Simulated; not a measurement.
# Na4Ce2Li2, PBE: a self-consistent calculation at fixed positions

Program: an electronic-structure code (development build), plane waves with its own PAW datasets. The cell is a known structure type with other elements put in, then strained and with its atoms displaced. It was generated, and needn't be a real material.

## Input

Lengths are in Å, energies in eV and positions fractional. Keys for the starting density, mixing and convergence are left out.

```yaml
crystal:
  lattice:
    - [4.335497, 0.000617, 0.000526]
    - [2.166495, -8.814585, 0.000456]
    - [-0.000535, 9.7e-05, -4.411016]
  atoms:
    - { symbol: Na, position: [0.435566, 0.091994, 0.74308] }
    - { symbol: Na, position: [0.59105, 0.910083, 0.252079] }
    - { symbol: Ce, position: [0.094703, 0.822632, 0.763098] }
    - { symbol: Ce, position: [0.905028, 0.205373, 0.248739] }
    - { symbol: Na, position: [0.745923, 0.490148, 0.775239] }
    - { symbol: Na, position: [0.249299, 0.526639, 0.264413] }
    - { symbol: Li, position: [0.31464, 0.371657, 0.719038] }
    - { symbol: Li, position: [0.688502, 0.640719, 0.249724] }
kpoints:
  mp_grid: { grid: [4, 2, 4], shift: [0.0, 0.0, 0.0] }
magnetization:
  spin_polarized: true
scf:
  occupations: { method: fermi_dirac }
hamiltonian:
  pseudopotentials: { kind: paw }
  xc: pbe
basis:
  ecutwfc: 420
```

## Result

- Free energy: -19499.8318 eV per cell, -2437.4790 eV per atom (its zero depends on the PAW datasets)
- Energy extrapolated to zero smearing: -19499.5419 eV per cell
- Valence electrons: 66
- k-points at the start of the run: 20
- Spin: collinear
- Total spin moment of the cell: about 3.2 μB

Electrons near each atom are the smooth valence density's integral over a sphere (radii in Å: Na 1.40, Ce 1.40, Li 1.40). The spheres may overlap, only waves up to 11 Å⁻¹ are summed, and the values aren't ionic charges. The spin moments are the program's own, from other spheres that don't overlap.

| Atom | Electrons | Spin moment, μB |
|---|---|---|
| Na 1 | 8.59 | 0.01 |
| Na 2 | 8.60 | 0.01 |
| Ce 3 | 9.37 | 1.13 |
| Ce 4 | 9.36 | 1.16 |
| Na 5 | 8.58 | 0.00 |
| Na 6 | 8.58 | 0.00 |
| Li 7 | 2.80 | 0.01 |
| Li 8 | 2.80 | 0.01 |

Long-wave Fourier components of the smooth valence density, as its integral over the cell times exp(-iG·r), in electrons:

| h k l | d, Å | Re | Im |
|---|---|---|---|
| 0 1 0 | 8.815 | 1.34 | 0.28 |
| 0 0 1 | 4.411 | 0.31 | -0.14 |
| 0 2 0 | 4.407 | 9.54 | 0.34 |
| 1 0 0 | 4.210 | -3.29 | 1.13 |
| 1 1 0 | 4.210 | -3.29 | 0.35 |
| 0 1 -1 | 3.945 | -0.82 | -0.21 |
| 0 1 1 | 3.945 | 0.20 | 1.59 |
| 1 -1 0 | 3.489 | -7.01 | 0.31 |
| 1 2 0 | 3.488 | -13.1 | 1.49 |
| 0 2 -1 | 3.118 | 0.84 | -1.07 |
| 0 2 1 | 3.118 | -0.72 | 1.97 |
| 1 0 -1 | 3.046 | -0.70 | 2.59 |
| 1 1 -1 | 3.046 | -2.65 | -2.04 |
| 1 0 1 | 3.045 | 2.27 | 1.09 |

This state isn't known to be the ground state. An open f shell has many self-consistent states, and a run often ends in a higher one.
